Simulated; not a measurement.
# Nd2Co4, PBE: a self-consistent calculation at fixed positions

Program: an electronic-structure code (development build), plane waves with its own PAW datasets. The cell matches entry 1524420 of the Crystallography Open Database, at 1.002 times its volume per atom.

## Input

Lengths are in Å, energies in eV and positions fractional. Keys for the starting density, mixing and convergence are left out.

```yaml
crystal:
  lattice:
    - [0.0, 3.6529071, 3.6529071]
    - [3.6529071, 0.0, 3.6529071]
    - [3.6529071, 3.6529071, 0.0]
  atoms:
    - { symbol: Nd, position: [0.0, 0.0, 0.0] }
    - { symbol: Nd, position: [0.25, 0.25, 0.25] }
    - { symbol: Co, position: [0.625, 0.625, 0.625] }
    - { symbol: Co, position: [0.125, 0.625, 0.625] }
    - { symbol: Co, position: [0.625, 0.625, 0.125] }
    - { symbol: Co, position: [0.625, 0.125, 0.625] }
kpoints:
  mp_grid: { grid: [4, 4, 4], shift: [0.0, 0.0, 0.0] }
magnetization:
  spin_polarized: true
scf:
  occupations: { method: fermi_dirac }
hamiltonian:
  pseudopotentials: { kind: paw }
  xc: pbe
basis:
  ecutwfc: 420
```

## Result

- Free energy: -35167.4683 eV per cell, -5861.2447 eV per atom (its zero depends on the PAW datasets)
- Energy extrapolated to zero smearing: -35167.2261 eV per cell
- Valence electrons: 96
- k-points at the start of the run: 8
- Spin: collinear
- Total spin moment of the cell: about 2.8 μB

Electrons near each atom are the smooth valence density's integral over a sphere (radii in Å: Nd 1.40, Co 1.39). The spheres may overlap, only waves up to 11 Å⁻¹ are summed, and the values aren't ionic charges. The spin moments are the program's own, from other spheres that don't overlap.

| Atom | Electrons | Spin moment, μB |
|---|---|---|
| Nd 1 | 11.79 | 3.40 |
| Nd 2 | 11.79 | 3.40 |
| Co 3 | 16.68 | -1.26 |
| Co 4 | 16.68 | -1.26 |
| Co 5 | 16.68 | -1.26 |
| Co 6 | 16.68 | -1.26 |

Long-wave Fourier components of the smooth valence density, as its integral over the cell times exp(-iG·r), in electrons:

| h k l | d, Å | Re | Im |
|---|---|---|---|
| 0 0 1 | 4.218 | -11.2 | 11.2 |
| 0 1 0 | 4.218 | -11.2 | 11.2 |
| 1 0 0 | 4.218 | -11.2 | 11.2 |
| 1 1 1 | 4.218 | -11.2 | -11.2 |
| 0 1 -1 | 2.583 | 10.6 | 0.00 |
| 1 0 -1 | 2.583 | 10.6 | 0.00 |
| 1 1 2 | 2.583 | 10.6 | 0.00 |
| 1 2 1 | 2.583 | 10.6 | 0.00 |
| 1 -1 0 | 2.583 | 10.6 | 0.00 |
| 2 1 1 | 2.583 | 10.6 | 0.00 |
| 1 2 2 | 2.203 | 18.6 | -18.6 |
| 2 1 2 | 2.203 | 18.6 | -18.6 |
| 0 1 2 | 2.203 | 18.6 | 18.6 |
| 0 2 1 | 2.203 | 18.6 | 18.6 |

This state isn't known to be the ground state. An open f shell has many self-consistent states, and a run often ends in a higher one.
